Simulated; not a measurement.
# Ga4Na, a composed functional: a self-consistent calculation at fixed positions

Program: an electronic-structure code (development build), plane waves with its own PAW datasets. The cell is strained, with displaced atoms. It was generated, and needn't be a real material.

## Input

Lengths are in Å, energies in eV and positions fractional. Keys for the starting density, mixing and convergence are left out.

```yaml
crystal:
  lattice:
    - [-0.00481, 4.284698, -0.029121]
    - [4.248869, -0.00481, 0.000715]
    - [2.121082, 2.178527, -5.651434]
  atoms:
    - { symbol: Ga, position: [0.382477, 0.378846, 0.250187] }
    - { symbol: Ga, position: [0.637373, 0.621387, 0.758884] }
    - { symbol: Na, position: [0.002546, 0.984284, 0.997175] }
    - { symbol: Ga, position: [0.740552, 0.24344, 0.508539] }
    - { symbol: Ga, position: [0.244756, 0.756109, 0.488147] }
kpoints:
  mp_grid: { grid: [5, 5, 3], shift: [0.0, 0.5, 0.0] }
magnetization:
  spin_polarized: false
scf:
  occupations: { method: gaussian, width: 0.0269 }
  lower_state_search: "off"
hamiltonian:
  pseudopotentials: { kind: paw }
  xc: { exchange: r2scan, correlation: pbe }
basis:
  ecutwfc: 500
```

## Result

- Free energy: -16647.8424 eV per cell, -3329.5685 eV per atom (its zero depends on the PAW datasets)
- Energy extrapolated to zero smearing: -16647.8419 eV per cell
- Valence electrons: 61
- k-points at the start of the run: 38
- Spin: not polarised

Electrons near each atom are the smooth valence density's integral over a sphere (radii in Å: Ga 1.40, Na 1.40). The spheres may overlap, only waves up to 11 Å⁻¹ are summed, and the values aren't ionic charges.

| Atom | Electrons |
|---|---|
| Ga 1 | 12.15 |
| Ga 2 | 12.09 |
| Na 3 | 8.16 |
| Ga 4 | 12.10 |
| Ga 5 | 12.09 |

Long-wave Fourier components of the smooth valence density, as its integral over the cell times exp(-iG·r), in electrons:

| h k l | d, Å | Re | Im |
|---|---|---|---|
| 0 0 1 | 5.637 | -14.3 | -0.12 |
| 1 0 1 | 4.023 | -9.04 | 1.35 |
| 1 0 0 | 3.987 | -7.44 | 0.77 |
| 0 1 0 | 3.976 | -6.98 | 0.73 |
| 0 1 1 | 3.975 | -7.02 | 1.30 |
| 1 -1 0 | 3.020 | 6.51 | -2.71 |
| 1 1 1 | 3.014 | 6.50 | -2.07 |
| 1 0 2 | 2.844 | 20.0 | -1.12 |
| 0 0 2 | 2.818 | 6.32 | 1.59 |
| 0 1 -1 | 2.815 | 16.4 | 0.86 |
| 0 1 2 | 2.814 | 16.9 | 0.14 |
| 1 0 -1 | 2.806 | 20.0 | -0.60 |
| 1 -1 1 | 2.673 | 24.3 | 0.22 |
| 1 1 2 | 2.668 | 23.9 | 1.80 |

This state isn't known to be the ground state.
